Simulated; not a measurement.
# Sn6Mn6Sc, a composed functional: a self-consistent calculation at fixed positions

Program: an electronic-structure code (development build), plane waves with its own PAW datasets. The cell is a known structure type with other elements put in, at an estimated volume. It was generated, and needn't be a real material.

## Input

Lengths are in Å, energies in eV and positions fractional. Keys for the starting density, mixing and convergence are left out.

```yaml
crystal:
  lattice:
    - [5.548861, 0.0, 0.0]
    - [-2.77443, 4.805458, 0.0]
    - [0.0, 0.0, 8.68293]
  atoms:
    - { symbol: Sn, position: [0.0, 0.0, 0.166] }
    - { symbol: Sn, position: [0.0, 0.0, 0.834] }
    - { symbol: Mn, position: [0.5, 0.0, 0.252] }
    - { symbol: Mn, position: [0.5, 0.5, 0.252] }
    - { symbol: Mn, position: [0.0, 0.5, 0.252] }
    - { symbol: Mn, position: [0.0, 0.5, 0.748] }
    - { symbol: Mn, position: [0.5, 0.5, 0.748] }
    - { symbol: Mn, position: [0.5, 0.0, 0.748] }
    - { symbol: Sc, position: [0.0, 0.0, 0.5] }
    - { symbol: Sn, position: [0.3333, 0.6667, 0.0] }
    - { symbol: Sn, position: [0.6666, 0.3333, 0.0] }
    - { symbol: Sn, position: [0.3333, 0.6667, 0.5] }
    - { symbol: Sn, position: [0.6666, 0.3333, 0.5] }
kpoints:
  mp_grid: { grid: [4, 4, 2], shift: [0.0, 0.0, 0.0] }
magnetization:
  spin_polarized: false
scf:
  occupations: { method: fermi_dirac }
  lower_state_search: "off"
hamiltonian:
  pseudopotentials: { kind: paw }
  xc: { exchange: pbe, correlation: pbe }
basis:
  ecutwfc: 420
```

## Result

- Free energy: -61672.4099 eV per cell, -4744.0315 eV per atom (its zero depends on the PAW datasets)
- Energy extrapolated to zero smearing: -61671.9675 eV per cell
- Valence electrons: 185
- k-points at the start of the run: 14
- Spin: not polarised

Electrons near each atom are the smooth valence density's integral over a sphere (radii in Å: Sn 1.40, Mn 1.40, Sc 1.40). The spheres may overlap, only waves up to 11 Å⁻¹ are summed, and the values aren't ionic charges.

| Atom | Electrons |
|---|---|
| Sn 1 | 12.33 |
| Sn 2 | 12.33 |
| Mn 3 | 14.53 |
| Mn 4 | 14.53 |
| Mn 5 | 14.53 |
| Mn 6 | 14.53 |
| Mn 7 | 14.53 |
| Mn 8 | 14.53 |
| Sc 9 | 9.42 |
| Sn 10 | 12.41 |
| Sn 11 | 12.41 |
| Sn 12 | 12.50 |
| Sn 13 | 12.50 |

Long-wave Fourier components of the smooth valence density, as its integral over the cell times exp(-iG·r), in electrons:

| h k l | d, Å | Re | Im |
|---|---|---|---|
| 0 0 1 | 8.683 | 1.85 | 0.00 |
| 0 1 0 | 4.806 | -17.2 | 0.00 |
| 1 0 0 | 4.806 | -17.2 | -0.01 |
| 1 -1 0 | 4.806 | -17.2 | -0.01 |
| 0 0 2 | 4.341 | -35.0 | 0.00 |
| 0 1 1 | 4.205 | 2.77 | 0.00 |
| 0 1 -1 | 4.205 | 2.77 | 0.00 |
| 1 0 1 | 4.205 | 2.77 | 0.00 |
| 1 0 -1 | 4.205 | 2.77 | 0.00 |
| 1 -1 1 | 4.205 | 2.77 | 0.00 |
| 1 -1 -1 | 4.205 | 2.77 | 0.00 |
| 0 1 2 | 3.221 | 2.60 | 0.00 |
| 0 1 -2 | 3.221 | 2.60 | 0.00 |
| 1 0 2 | 3.221 | 2.59 | -0.01 |

This state isn't known to be the ground state.
